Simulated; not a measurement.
# Ba3In2Cl2O5, a composed functional: a self-consistent calculation at fixed positions

Program: an electronic-structure code (development build), plane waves with its own PAW datasets. The cell is strained, with displaced atoms. It was generated, and needn't be a real material.

## Input

Lengths are in Å, energies in eV and positions fractional. Keys for the starting density, mixing and convergence are left out.

```yaml
crystal:
  lattice:
    - [0.024295, 4.214707, -0.007344]
    - [4.283265, 0.024295, -0.014121]
    - [2.195334, 2.141112, -12.742504]
  atoms:
    - { symbol: Ba, position: [0.465554, 0.542658, 0.992703] }
    - { symbol: Ba, position: [0.392095, 0.245177, 0.348285] }
    - { symbol: Ba, position: [0.598109, 0.65018, 0.686289] }
    - { symbol: In, position: [0.088806, 0.031219, 0.828851] }
    - { symbol: In, position: [0.943573, 0.959096, 0.144468] }
    - { symbol: Cl, position: [0.242387, 0.205736, 0.585987] }
    - { symbol: Cl, position: [0.832325, 0.729883, 0.419797] }
    - { symbol: O, position: [0.598086, 0.096614, 0.823928] }
    - { symbol: O, position: [0.077059, 0.595107, 0.796752] }
    - { symbol: O, position: [0.379081, 0.950948, 0.183494] }
    - { symbol: O, position: [0.854339, 0.448356, 0.181885] }
    - { symbol: O, position: [0.95554, 0.015354, 0.004426] }
kpoints:
  mp_grid: { grid: [4, 4, 2], shift: [0.5, 0.0, 0.0] }
magnetization:
  spin_polarized: false
scf:
  occupations: { method: fermi_dirac }
  lower_state_search: "off"
hamiltonian:
  pseudopotentials: { kind: paw }
  xc:
    exchange: { pbe: { weight: 1.0, kappa: 1.197, mu: 0.1575 } }
    correlation: { pbe: { weight: 1.0, beta: 0.0507 } }
basis:
  ecutwfc: 420
```

## Result

- Free energy: -33778.1357 eV per cell, -2814.8446 eV per atom (its zero depends on the PAW datasets)
- Energy extrapolated to zero smearing: -33778.1261 eV per cell
- Valence electrons: 100
- k-points at the start of the run: 16
- Spin: not polarised

Electrons near each atom are the smooth valence density's integral over a sphere (radii in Å: Ba 1.40, In 1.40, Cl 1.28, O 0.95). The spheres may overlap, only waves up to 11 Å⁻¹ are summed, and the values aren't ionic charges.

| Atom | Electrons |
|---|---|
| Ba 1 | 7.33 |
| Ba 2 | 7.38 |
| Ba 3 | 7.47 |
| In 4 | 11.71 |
| In 5 | 12.14 |
| Cl 6 | 6.26 |
| Cl 7 | 6.25 |
| O 8 | 5.64 |
| O 9 | 5.69 |
| O 10 | 5.62 |
| O 11 | 5.57 |
| O 12 | 5.75 |

Long-wave Fourier components of the smooth valence density, as its integral over the cell times exp(-iG·r), in electrons:

| h k l | d, Å | Re | Im |
|---|---|---|---|
| 0 0 1 | 12.732 | 17.4 | 2.66 |
| 0 0 2 | 6.366 | -13.2 | -0.60 |
| 0 0 3 | 4.244 | -16.5 | -9.02 |
| 0 1 1 | 4.228 | 10.6 | 0.30 |
| 0 1 0 | 4.219 | 16.0 | 0.53 |
| 1 0 1 | 4.160 | 16.1 | 1.22 |
| 1 0 0 | 4.156 | 10.2 | -1.16 |
| 0 1 2 | 3.834 | 0.66 | -0.32 |
| 0 1 -1 | 3.814 | 11.2 | 3.55 |
| 1 0 2 | 3.780 | 2.59 | -0.74 |
| 1 0 -1 | 3.770 | 3.78 | 2.77 |
| 0 1 3 | 3.288 | -7.18 | -0.63 |
| 0 1 -2 | 3.267 | -5.63 | -0.18 |
| 1 0 3 | 3.252 | -10.3 | -6.50 |

This state isn't known to be the ground state.
